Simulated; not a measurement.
# F2Cu2H2Se2, PBE: a self-consistent calculation at fixed positions

Program: an electronic-structure code (development build), plane waves with its own PAW datasets. The cell is a known structure type with other elements put in, then strained and with its atoms displaced. It was generated, and needn't be a real material.

## Input

Lengths are in Å, energies in eV and positions fractional. Keys for the starting density, mixing and convergence are left out.

```yaml
crystal:
  lattice:
    - [3.615029, 0.001361, -0.002209]
    - [0.001361, 3.631874, -0.01319]
    - [-0.004798, -0.028645, 7.839799]
  atoms:
    - { symbol: F, position: [0.784805, 0.216519, 0.998968] }
    - { symbol: F, position: [0.228467, 0.744067, 0.00089] }
    - { symbol: Cu, position: [0.788909, 0.245143, 0.505737] }
    - { symbol: Cu, position: [0.250869, 0.749882, 0.504975] }
    - { symbol: H, position: [0.246607, 0.21706, 0.175861] }
    - { symbol: H, position: [0.752537, 0.76455, 0.829717] }
    - { symbol: Se, position: [0.260687, 0.242748, 0.664745] }
    - { symbol: Se, position: [0.773809, 0.772171, 0.316652] }
kpoints:
  mp_grid: { grid: [5, 5, 3], shift: [0.0, 0.5, 0.5] }
magnetization:
  spin_polarized: false
scf:
  occupations: { method: fermi_dirac }
  lower_state_search: "off"
hamiltonian:
  pseudopotentials: { kind: paw }
  xc: pbe
basis:
  ecutwfc: 420
```

## Result

- Free energy: -25827.2514 eV per cell, -3228.4064 eV per atom (its zero depends on the PAW datasets)
- Energy extrapolated to zero smearing: -25827.1747 eV per cell
- Valence electrons: 86
- k-points at the start of the run: 38
- Spin: not polarised

Electrons near each atom are the smooth valence density's integral over a sphere (radii in Å: F 0.96, Cu 1.40, H 0.66, Se 1.40). The spheres may overlap, only waves up to 11 Å⁻¹ are summed, and the values aren't ionic charges.

| Atom | Electrons |
|---|---|
| F 1 | 6.47 |
| F 2 | 6.47 |
| Cu 3 | 19.43 |
| Cu 4 | 19.38 |
| H 5 | 0.32 |
| H 6 | 0.31 |
| Se 7 | 15.54 |
| Se 8 | 15.11 |

Long-wave Fourier components of the smooth valence density, as its integral over the cell times exp(-iG·r), in electrons:

| h k l | d, Å | Re | Im |
|---|---|---|---|
| 0 0 1 | 7.840 | -35.3 | 0.41 |
| 0 0 2 | 3.920 | 29.4 | -3.80 |
| 0 1 0 | 3.632 | 3.89 | -0.01 |
| 1 0 0 | 3.615 | 6.79 | -0.71 |
| 0 1 -1 | 3.305 | -19.8 | 2.40 |
| 0 1 1 | 3.286 | 19.1 | 0.32 |
| 1 0 -1 | 3.284 | -21.0 | 3.69 |
| 1 0 1 | 3.281 | 17.1 | -0.48 |
| 0 1 -2 | 2.674 | 16.9 | -2.27 |
| 1 0 -2 | 2.659 | 21.1 | -3.75 |
| 1 0 2 | 2.656 | -12.4 | -0.81 |
| 0 1 2 | 2.655 | -16.7 | -1.09 |
| 0 0 3 | 2.613 | 1.44 | 6.24 |
| 1 1 0 | 2.563 | 16.5 | 0.80 |

This state isn't known to be the ground state.
